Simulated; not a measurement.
# Cr2F10Yb2, PBE: a self-consistent calculation at fixed positions

Program: an electronic-structure code (development build), plane waves with its own PAW datasets. The cell is a known structure type with other elements put in, then strained and with its atoms displaced. It was generated, and needn't be a real material.

## Input

Lengths are in Å, energies in eV and positions fractional. Keys for the starting density, mixing and convergence are left out.

```yaml
crystal:
  lattice:
    - [4.40941, 3.097578, 0.126209]
    - [4.583126, -3.339282, 0.024513]
    - [3.166495, -0.194684, -6.527594]
  atoms:
    - { symbol: Cr, position: [0.011548, 0.998749, 0.99213] }
    - { symbol: Cr, position: [0.015801, 0.990806, 0.491295] }
    - { symbol: F, position: [0.759214, 0.794194, 0.114361] }
    - { symbol: F, position: [0.20194, 0.257053, 0.382414] }
    - { symbol: F, position: [0.251751, 0.219274, 0.88631] }
    - { symbol: F, position: [0.79028, 0.751569, 0.612944] }
    - { symbol: Yb, position: [0.549051, 0.456483, 0.742269] }
    - { symbol: Yb, position: [0.464519, 0.544166, 0.241299] }
    - { symbol: F, position: [0.716754, 0.312258, 0.028349] }
    - { symbol: F, position: [0.696424, 0.288323, 0.476644] }
    - { symbol: F, position: [0.287154, 0.702176, 0.978039] }
    - { symbol: F, position: [0.305697, 0.701436, 0.529928] }
    - { symbol: F, position: [0.937805, 0.061595, 0.751448] }
    - { symbol: F, position: [0.059905, 0.927457, 0.250687] }
kpoints:
  mp_grid: { grid: [4, 4, 3], shift: [0.5, 0.5, 0.0] }
magnetization:
  spin_polarized: false
scf:
  occupations: { method: fermi_dirac }
  lower_state_search: "off"
hamiltonian:
  pseudopotentials: { kind: paw }
  xc: pbe
basis:
  ecutwfc: 420
```

## Result

- Free energy: -42441.4853 eV per cell, -3031.5347 eV per atom (its zero depends on the PAW datasets)
- Energy extrapolated to zero smearing: -42441.0830 eV per cell
- Valence electrons: 146
- k-points at the start of the run: 24
- Spin: not polarised

Electrons near each atom are the smooth valence density's integral over a sphere (radii in Å: Cr 1.40, F 0.96, Yb 1.40). The spheres may overlap, only waves up to 11 Å⁻¹ are summed, and the values aren't ionic charges.

| Atom | Electrons |
|---|---|
| Cr 1 | 14.89 |
| Cr 2 | 14.56 |
| F 3 | 6.76 |
| F 4 | 6.75 |
| F 5 | 6.76 |
| F 6 | 6.75 |
| Yb 7 | 22.20 |
| Yb 8 | 22.18 |
| F 9 | 6.76 |
| F 10 | 6.77 |
| F 11 | 6.79 |
| F 12 | 6.80 |
| F 13 | 6.80 |
| F 14 | 6.81 |

Long-wave Fourier components of the smooth valence density, as its integral over the cell times exp(-iG·r), in electrons:

| h k l | d, Å | Re | Im |
|---|---|---|---|
| 0 0 1 | 6.577 | 0.26 | -0.22 |
| 0 1 0 | 5.134 | -9.10 | 1.19 |
| 1 0 0 | 4.965 | -7.24 | -0.06 |
| 0 1 1 | 4.778 | 13.3 | 0.11 |
| 1 0 1 | 4.490 | -11.8 | -0.73 |
| 1 1 1 | 4.387 | -0.02 | -0.67 |
| 1 1 0 | 4.077 | 72.4 | -1.77 |
| 1 0 -1 | 3.586 | 9.07 | -0.20 |
| 0 1 -1 | 3.574 | -9.35 | 0.08 |
| 1 1 2 | 3.334 | -2.54 | -2.61 |
| 0 0 2 | 3.288 | -1.64 | -2.23 |
| 0 1 2 | 3.229 | 58.2 | 5.86 |
| 1 -1 0 | 3.214 | 59.6 | -3.03 |
| 1 0 2 | 3.088 | 57.0 | 2.82 |

This state isn't known to be the ground state.
